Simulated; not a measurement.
# Pt4In2Sr4, r2SCAN: a self-consistent calculation at fixed positions

Program: an electronic-structure code (development build), plane waves with its own PAW datasets. The cell is a known structure type with other elements put in, at an estimated volume, with no exact symmetry. It was generated, and needn't be a real material.

## Input

Lengths are in Å, energies in eV and positions fractional. Keys for the starting density, mixing and convergence are left out.

```yaml
crystal:
  lattice:
    - [5.05290975, 2.98391893, -0.00230453]
    - [5.02186393, -2.93069993, 0.02703764]
    - [1.83668568, 0.04940881, -8.06595208]
  atoms:
    - { symbol: Pt, position: [0.310033, 0.938532, 0.011844] }
    - { symbol: Pt, position: [0.967213, 0.695191, 0.523891] }
    - { symbol: Pt, position: [0.694876, 0.995773, 0.015297] }
    - { symbol: Pt, position: [0.978431, 0.295447, 0.50973] }
    - { symbol: In, position: [0.106068, 0.9223, 0.744558] }
    - { symbol: In, position: [0.877192, 0.144318, 0.22166] }
    - { symbol: Sr, position: [0.52593, 0.231934, 0.645229] }
    - { symbol: Sr, position: [0.810508, 0.521233, 0.881265] }
    - { symbol: Sr, position: [0.512424, 0.771669, 0.342586] }
    - { symbol: Sr, position: [0.232939, 0.51237, 0.171795] }
kpoints:
  mp_grid: { grid: [4, 4, 3], shift: [0.5, 0.5, 0.0] }
magnetization:
  spin_polarized: false
scf:
  occupations: { method: fermi_dirac }
  lower_state_search: "off"
hamiltonian:
  pseudopotentials: { kind: paw }
  xc: r2scan
basis:
  ecutwfc: 500
```

## Result

- Free energy: -75598.0004 eV per cell, -7559.8000 eV per atom (its zero depends on the PAW datasets)
- Energy extrapolated to zero smearing: -75597.9345 eV per cell
- Valence electrons: 138
- k-points at the start of the run: 24
- Spin: not polarised

Electrons near each atom are the smooth valence density's integral over a sphere (radii in Å: Pt 1.40, In 1.40, Sr 1.40). The spheres may overlap, only waves up to 11 Å⁻¹ are summed, and the values aren't ionic charges.

| Atom | Electrons |
|---|---|
| Pt 1 | 17.24 |
| Pt 2 | 17.19 |
| Pt 3 | 17.19 |
| Pt 4 | 17.29 |
| In 5 | 11.65 |
| In 6 | 11.66 |
| Sr 7 | 8.11 |
| Sr 8 | 8.16 |
| Sr 9 | 8.13 |
| Sr 10 | 8.16 |

Long-wave Fourier components of the smooth valence density, as its integral over the cell times exp(-iG·r), in electrons:

| h k l | d, Å | Re | Im |
|---|---|---|---|
| 0 0 1 | 8.070 | 2.19 | -1.32 |
| 1 0 0 | 5.086 | 23.9 | 7.47 |
| 0 1 0 | 5.050 | 22.9 | 4.02 |
| 1 1 0 | 4.914 | 0.40 | -5.26 |
| 1 1 1 | 4.678 | 2.79 | -2.12 |
| 1 0 1 | 4.561 | -25.3 | 3.27 |
| 0 1 1 | 4.497 | 25.6 | 6.60 |
| 0 1 -1 | 4.093 | 29.6 | 5.10 |
| 1 0 -1 | 4.083 | -28.6 | -8.42 |
| 0 0 2 | 4.035 | 28.0 | -13.6 |
| 1 1 -1 | 3.840 | 4.82 | 0.56 |
| 1 1 2 | 3.521 | -7.42 | -7.50 |
| 1 0 2 | 3.368 | 0.06 | 2.30 |
| 0 1 2 | 3.326 | -3.98 | 0.19 |

This state isn't known to be the ground state.
